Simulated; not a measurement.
# K4HgP2, a composed functional: a self-consistent calculation at fixed positions

Program: an electronic-structure code (development build), plane waves with its own PAW datasets. The cell matches entry 7222949 of the Crystallography Open Database, at 1.017 times its volume per atom.

## Input

Lengths are in Å, energies in eV and positions fractional. Keys for the starting density, mixing and convergence are left out.

```yaml
crystal:
  lattice:
    - [2.85107421, 1.64607179, 9.04172109]
    - [-2.85107421, 1.64607179, 9.04172109]
    - [0.0, -3.29213353, 9.04172109]
  atoms:
    - { symbol: K, position: [0.3891, 0.3891, 0.3891] }
    - { symbol: K, position: [0.6109, 0.6109, 0.6109] }
    - { symbol: Hg, position: [0.0, 0.0, 0.0] }
    - { symbol: P, position: [0.0883, 0.0883, 0.0883] }
    - { symbol: P, position: [0.9117, 0.9117, 0.9117] }
    - { symbol: K, position: [0.208, 0.208, 0.208] }
    - { symbol: K, position: [0.792, 0.792, 0.792] }
kpoints:
  mp_grid: { grid: [4, 4, 4], shift: [0.0, 0.0, 0.0] }
magnetization:
  spin_polarized: false
scf:
  occupations: { method: fermi_dirac, width: 0.0258 }
hamiltonian:
  pseudopotentials: { kind: paw }
  xc:
    exchange: { pbe: { weight: 1.0, kappa: 0.702, mu: 0.2643 } }
    correlation: pbe
basis:
  ecutwfc: 420
```

## Result

- Free energy: -21594.8326 eV per cell, -3084.9761 eV per atom (its zero depends on the PAW datasets)
- Energy extrapolated to zero smearing: -21594.8326 eV per cell
- Valence electrons: 66
- k-points at the start of the run: 13
- Spin: not polarised

Electrons near each atom are the smooth valence density's integral over a sphere (radii in Å: K 1.40, Hg 1.40, P 1.39). The spheres may overlap, only waves up to 11 Å⁻¹ are summed, and the values aren't ionic charges.

| Atom | Electrons |
|---|---|
| K 1 | 7.83 |
| K 2 | 7.83 |
| Hg 3 | 18.74 |
| P 4 | 4.40 |
| P 5 | 4.40 |
| K 6 | 7.83 |
| K 7 | 7.83 |

Long-wave Fourier components of the smooth valence density, as its integral over the cell times exp(-iG·r), in electrons:

| h k l | d, Å | Re | Im |
|---|---|---|---|
| 1 1 1 | 9.042 | 14.4 | 0.00 |
| 1 0 0 | 4.858 | 15.8 | 0.00 |
| 0 0 1 | 4.858 | 15.8 | 0.00 |
| 0 1 0 | 4.858 | 15.8 | 0.00 |
| 1 0 1 | 4.640 | 10.0 | 0.00 |
| 1 1 0 | 4.640 | 10.0 | 0.00 |
| 0 1 1 | 4.640 | 10.0 | 0.00 |
| 2 2 2 | 4.521 | 2.37 | 0.00 |
| 1 1 2 | 3.992 | 5.90 | 0.00 |
| 2 1 1 | 3.992 | 5.90 | 0.00 |
| 1 2 1 | 3.992 | 5.90 | 0.00 |
| 2 1 2 | 3.652 | 31.9 | 0.00 |
| 1 2 2 | 3.652 | 31.9 | 0.00 |
| 2 2 1 | 3.652 | 31.9 | 0.00 |

This state isn't known to be the ground state.
